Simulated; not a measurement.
# Se8La4Cu4, a composed functional +U: a self-consistent calculation at fixed positions

Program: an electronic-structure code (development build), plane waves with its own PAW datasets. The cell is a slab in vacuum. It was generated, and needn't be a real material.

## Input

Lengths are in Å, energies in eV and positions fractional. Keys for the starting density, mixing and convergence are left out.

```yaml
crystal:
  lattice:
    - [7.633178, 0.0, 0.0]
    - [0.015063, -6.621097, 0.0]
    - [0.0, 0.0, 16.468713]
  atoms:
    - { symbol: Se, position: [0.317696, 0.483602, 0.368875] }
    - { symbol: Se, position: [0.773978, 0.370656, 0.168813] }
    - { symbol: Se, position: [0.7295, 0.282937, 0.362826] }
    - { symbol: Se, position: [0.308592, 0.546786, 0.157725] }
    - { symbol: La, position: [0.065228, 0.244044, 0.025344] }
    - { symbol: La, position: [0.557626, 0.715816, 0.055253] }
    - { symbol: La, position: [0.97859, 0.562844, 0.270049] }
    - { symbol: La, position: [0.43913, 0.178384, 0.239259] }
    - { symbol: Se, position: [0.421203, 0.133819, 0.061557] }
    - { symbol: Se, position: [0.931028, 0.902756, 0.039373] }
    - { symbol: Se, position: [0.649543, 0.824001, 0.24783] }
    - { symbol: Se, position: [0.140849, 0.025952, 0.262639] }
    - { symbol: Cu, position: [0.699359, 0.955788, 0.385935] }
    - { symbol: Cu, position: [0.160344, 0.866737, 0.110926] }
    - { symbol: Cu, position: [0.372705, 0.805521, 0.355256] }
    - { symbol: Cu, position: [0.907469, 0.0237, 0.158729] }
kpoints:
  mp_grid: { grid: [3, 3, 1], shift: [0.0, 0.0, 0.0] }
magnetization:
  spin_polarized: false
scf:
  occupations: { method: fermi_dirac }
  lower_state_search: "off"
hamiltonian:
  pseudopotentials: { kind: paw }
  xc: { exchange: r2scan, correlation: pbe }
  hubbard:
    projectors: all-electron-ortho-atomic
    sites: [{ species: Cu, l: d, u_eff: 5.28 }]
basis:
  ecutwfc: 500
```

## Result

- Free energy: -95410.6738 eV per cell, -5963.1671 eV per atom (its zero depends on the PAW datasets)
- Energy extrapolated to zero smearing: -95410.6124 eV per cell
- Valence electrons: 248
- k-points at the start of the run: 5
- Spin: not polarised

Electrons near each atom are the smooth valence density's integral over a sphere (radii in Å: Se 1.40, La 1.40, Cu 1.40). The spheres may overlap, only waves up to 11 Å⁻¹ are summed, and the values aren't ionic charges.

| Atom | Electrons |
|---|---|
| Se 1 | 15.15 |
| Se 2 | 15.23 |
| Se 3 | 15.12 |
| Se 4 | 15.20 |
| La 5 | 8.29 |
| La 6 | 8.12 |
| La 7 | 8.20 |
| La 8 | 8.36 |
| Se 9 | 15.15 |
| Se 10 | 15.73 |
| Se 11 | 15.14 |
| Se 12 | 15.25 |
| Cu 13 | 18.44 |
| Cu 14 | 18.88 |
| Cu 15 | 18.48 |
| Cu 16 | 18.94 |

Eigenvalues of the Hubbard occupation matrices (for one spin):

- Cu 13 3d: 0.98 0.99 0.99 0.99 1.00
- Cu 14 3d: 0.97 0.98 0.99 0.99 0.99
- Cu 15 3d: 0.97 0.99 0.99 0.99 1.00
- Cu 16 3d: 0.96 0.98 0.99 0.99 0.99

Long-wave Fourier components of the smooth valence density, as its integral over the cell times exp(-iG·r), in electrons:

| h k l | d, Å | Re | Im |
|---|---|---|---|
| 0 0 1 | 16.469 | 42.4 | -173 |
| 0 0 2 | 8.234 | -31.9 | -19.5 |
| 1 0 0 | 7.633 | -3.42 | -2.10 |
| 1 0 1 | 6.925 | 29.4 | -6.99 |
| 1 0 -1 | 6.925 | 29.8 | -17.7 |
| 0 1 0 | 6.621 | 48.3 | 13.2 |
| 0 1 1 | 6.143 | 31.5 | -28.4 |
| 0 1 -1 | 6.143 | 10.6 | 27.1 |
| 1 0 2 | 5.598 | -8.52 | -38.6 |
| 1 0 -2 | 5.598 | 13.4 | 31.2 |
| 0 0 3 | 5.490 | 25.4 | -47.8 |
| 0 1 2 | 5.160 | 5.06 | -14.7 |
| 0 1 -2 | 5.160 | 9.19 | 9.54 |
| 1 1 0 | 5.007 | 37.0 | 10.6 |

This state isn't known to be the ground state.
